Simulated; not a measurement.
# Si2CuV2, PBE: a self-consistent calculation at fixed positions

Program: an electronic-structure code (development build), plane waves with its own PAW datasets. The cell is a known structure type with other elements put in, then strained and with its atoms displaced. It was generated, and needn't be a real material.

## Input

Lengths are in Å, energies in eV and positions fractional. Keys for the starting density, mixing and convergence are left out.

```yaml
crystal:
  lattice:
    - [0.044669, 3.85671, 0.015006]
    - [3.931631, 0.044669, -0.036731]
    - [2.031152, 1.933121, -4.623537]
  atoms:
    - { symbol: Si, position: [0.367222, 0.37506, 0.259375] }
    - { symbol: Si, position: [0.628865, 0.656211, 0.733639] }
    - { symbol: Cu, position: [0.991027, 0.005781, 0.002746] }
    - { symbol: V, position: [0.756853, 0.258796, 0.497421] }
    - { symbol: V, position: [0.25989, 0.755435, 0.497734] }
kpoints:
  mp_grid: { grid: [5, 5, 4], shift: [0.5, 0.5, 0.0] }
magnetization:
  spin_polarized: false
scf:
  occupations: { method: fermi_dirac, width: 0.0352 }
  lower_state_search: "off"
hamiltonian:
  pseudopotentials: { kind: paw }
  xc: pbe
basis:
  ecutwfc: 420
```

## Result

- Free energy: -13718.8770 eV per cell, -2743.7754 eV per atom (its zero depends on the PAW datasets)
- Energy extrapolated to zero smearing: -13718.8710 eV per cell
- Valence electrons: 53
- k-points at the start of the run: 51
- Spin: not polarised

Electrons near each atom are the smooth valence density's integral over a sphere (radii in Å: Si 1.40, Cu 1.40, V 1.40). The spheres may overlap, only waves up to 11 Å⁻¹ are summed, and the values aren't ionic charges.

| Atom | Electrons |
|---|---|
| Si 1 | 4.16 |
| Si 2 | 4.20 |
| Cu 3 | 18.26 |
| V 4 | 12.94 |
| V 5 | 12.93 |

Long-wave Fourier components of the smooth valence density, as its integral over the cell times exp(-iG·r), in electrons:

| h k l | d, Å | Re | Im |
|---|---|---|---|
| 0 0 1 | 4.612 | -4.94 | -0.62 |
| 0 1 1 | 3.640 | 13.4 | -0.66 |
| 0 1 0 | 3.591 | 13.3 | -0.35 |
| 1 0 0 | 3.568 | 13.2 | 0.86 |
| 1 0 1 | 3.547 | 13.6 | 0.52 |
| 1 1 1 | 2.785 | 0.13 | 1.23 |
| 1 -1 0 | 2.721 | 0.02 | 1.61 |
| 0 1 2 | 2.444 | 13.9 | -0.99 |
| 1 0 -1 | 2.413 | 14.0 | 0.96 |
| 0 1 -1 | 2.400 | 14.0 | -0.38 |
| 1 0 2 | 2.395 | 13.6 | 0.35 |
| 1 1 2 | 2.392 | 26.5 | -1.10 |
| 1 1 0 | 2.376 | 26.2 | -1.05 |
| 1 -1 -1 | 2.363 | 26.2 | 1.07 |

This state isn't known to be the ground state.
